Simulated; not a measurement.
# Si4Ni4La2, PBE: a self-consistent calculation at fixed positions

Program: an electronic-structure code (development build), plane waves with its own PAW datasets. The cell is a known structure type with other elements put in, then strained and with its atoms displaced. It was generated, and needn't be a real material.

## Input

Lengths are in Å, energies in eV and positions fractional. Keys for the starting density, mixing and convergence are left out.

```yaml
crystal:
  lattice:
    - [-0.034763, 4.021134, -0.052446]
    - [4.260993, -0.035523, -0.022059]
    - [2.167895, 2.125895, -9.82399]
  atoms:
    - { symbol: Si, position: [0.531133, 0.361096, 0.27256] }
    - { symbol: Si, position: [0.361838, 0.686597, 0.69335] }
    - { symbol: Ni, position: [0.937992, 0.6678, 0.571488] }
    - { symbol: Ni, position: [0.000823, 0.292873, 0.422572] }
    - { symbol: Ni, position: [0.491785, 0.150906, 0.610461] }
    - { symbol: Ni, position: [0.505841, 0.833701, 0.416436] }
    - { symbol: La, position: [0.131214, 0.934639, 0.166977] }
    - { symbol: La, position: [0.803813, 0.032833, 0.822625] }
    - { symbol: Si, position: [0.750113, 0.50841, 0.03737] }
    - { symbol: Si, position: [0.275289, 0.526417, 0.931777] }
kpoints:
  mp_grid: { grid: [5, 4, 2], shift: [0.5, 0.5, 0.5] }
magnetization:
  spin_polarized: false
scf:
  occupations: { method: fermi_dirac }
  lower_state_search: "off"
hamiltonian:
  pseudopotentials: { kind: paw }
  xc: pbe
basis:
  ecutwfc: 420
```

## Result

- Free energy: -38405.3201 eV per cell, -3840.5320 eV per atom (its zero depends on the PAW datasets)
- Energy extrapolated to zero smearing: -38405.1834 eV per cell
- Valence electrons: 110
- k-points at the start of the run: 20
- Spin: not polarised

Electrons near each atom are the smooth valence density's integral over a sphere (radii in Å: Si 1.40, Ni 1.38, La 1.40). The spheres may overlap, only waves up to 11 Å⁻¹ are summed, and the values aren't ionic charges.

| Atom | Electrons |
|---|---|
| Si 1 | 3.53 |
| Si 2 | 4.05 |
| Ni 3 | 17.70 |
| Ni 4 | 17.54 |
| Ni 5 | 17.93 |
| Ni 6 | 17.53 |
| La 7 | 8.32 |
| La 8 | 8.43 |
| Si 9 | 3.87 |
| Si 10 | 3.83 |

Long-wave Fourier components of the smooth valence density, as its integral over the cell times exp(-iG·r), in electrons:

| h k l | d, Å | Re | Im |
|---|---|---|---|
| 0 0 1 | 9.784 | -45.5 | 2.62 |
| 0 0 2 | 4.892 | 21.4 | -1.84 |
| 0 1 1 | 4.173 | 0.68 | 1.10 |
| 0 1 0 | 4.153 | 10.7 | 1.39 |
| 1 0 1 | 3.958 | -5.56 | -8.34 |
| 1 0 0 | 3.917 | 1.46 | 5.61 |
| 0 1 2 | 3.585 | -5.40 | 4.03 |
| 0 1 -1 | 3.549 | -2.88 | -1.36 |
| 1 0 2 | 3.464 | 3.33 | 5.05 |
| 1 0 -1 | 3.382 | 8.04 | -0.10 |
| 0 0 3 | 3.261 | -3.42 | -1.96 |
| 1 -1 0 | 2.949 | -17.1 | 0.42 |
| 1 1 1 | 2.899 | 1.80 | 0.68 |
| 0 1 3 | 2.898 | -5.23 | -10.8 |

This state isn't known to be the ground state.
